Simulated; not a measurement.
# Sm2C4, a composed functional: a self-consistent calculation at fixed positions

Program: an electronic-structure code (development build), plane waves with its own PAW datasets. The cell is a known structure type with other elements put in, at an estimated volume. It was generated, and needn't be a real material.

## Input

Lengths are in Å, energies in eV and positions fractional. Keys for the starting density, mixing and convergence are left out.

```yaml
crystal:
  lattice:
    - [3.430717, 2.158973, 0.0]
    - [3.430717, -2.158973, 0.0]
    - [2.163016, 0.0, -7.11116]
  atoms:
    - { symbol: Sm, position: [0.18282, 0.81718, 0.75] }
    - { symbol: Sm, position: [0.81718, 0.18282, 0.25] }
    - { symbol: C, position: [0.4333, 0.1319, 0.9459] }
    - { symbol: C, position: [0.8681, 0.5667, 0.5541] }
    - { symbol: C, position: [0.5667, 0.8681, 0.0541] }
    - { symbol: C, position: [0.1319, 0.4333, 0.4459] }
kpoints:
  mp_grid: { grid: [5, 5, 3], shift: [0.5, 0.5, 0.0] }
magnetization:
  spin_polarized: false
scf:
  occupations: { method: gaussian, width: 0.145 }
  lower_state_search: "off"
hamiltonian:
  pseudopotentials: { kind: paw }
  xc: { exchange: { slater: 0.58, rpbe: 0.42 }, correlation: lyp }
basis:
  ecutwfc: 420
```

## Result

- Free energy: -17139.4081 eV per cell, -2856.5680 eV per atom (its zero depends on the PAW datasets)
- Energy extrapolated to zero smearing: -17139.0116 eV per cell
- Valence electrons: 48
- k-points at the start of the run: 24
- Spin: not polarised

Electrons near each atom are the smooth valence density's integral over a sphere (radii in Å: Sm 1.40, C 1.06). The spheres may overlap, only waves up to 11 Å⁻¹ are summed, and the values aren't ionic charges.

| Atom | Electrons |
|---|---|
| Sm 1 | 13.59 |
| Sm 2 | 13.59 |
| C 3 | 4.44 |
| C 4 | 4.44 |
| C 5 | 4.44 |
| C 6 | 4.44 |

Long-wave Fourier components of the smooth valence density, as its integral over the cell times exp(-iG·r), in electrons:

| h k l | d, Å | Re | Im |
|---|---|---|---|
| 0 1 0 | 3.607 | 6.81 | 0.00 |
| 1 0 0 | 3.607 | 6.81 | 0.00 |
| 0 0 2 | 3.556 | -11.5 | 0.00 |
| 0 1 1 | 3.447 | -9.15 | 0.00 |
| 1 0 1 | 3.447 | 9.15 | 0.00 |
| 1 1 0 | 3.282 | 9.14 | 0.00 |
| 0 1 -1 | 3.028 | 22.5 | 0.00 |
| 1 0 -1 | 3.028 | -22.5 | 0.00 |
| 1 1 2 | 2.862 | -25.5 | 0.00 |
| 0 1 2 | 2.763 | -4.03 | 0.00 |
| 1 0 2 | 2.763 | -4.03 | 0.00 |
| 0 1 -2 | 2.351 | -8.62 | 0.00 |
| 1 0 -2 | 2.351 | -8.62 | 0.00 |
| 1 -1 0 | 2.159 | -9.51 | 0.00 |

This state isn't known to be the ground state.
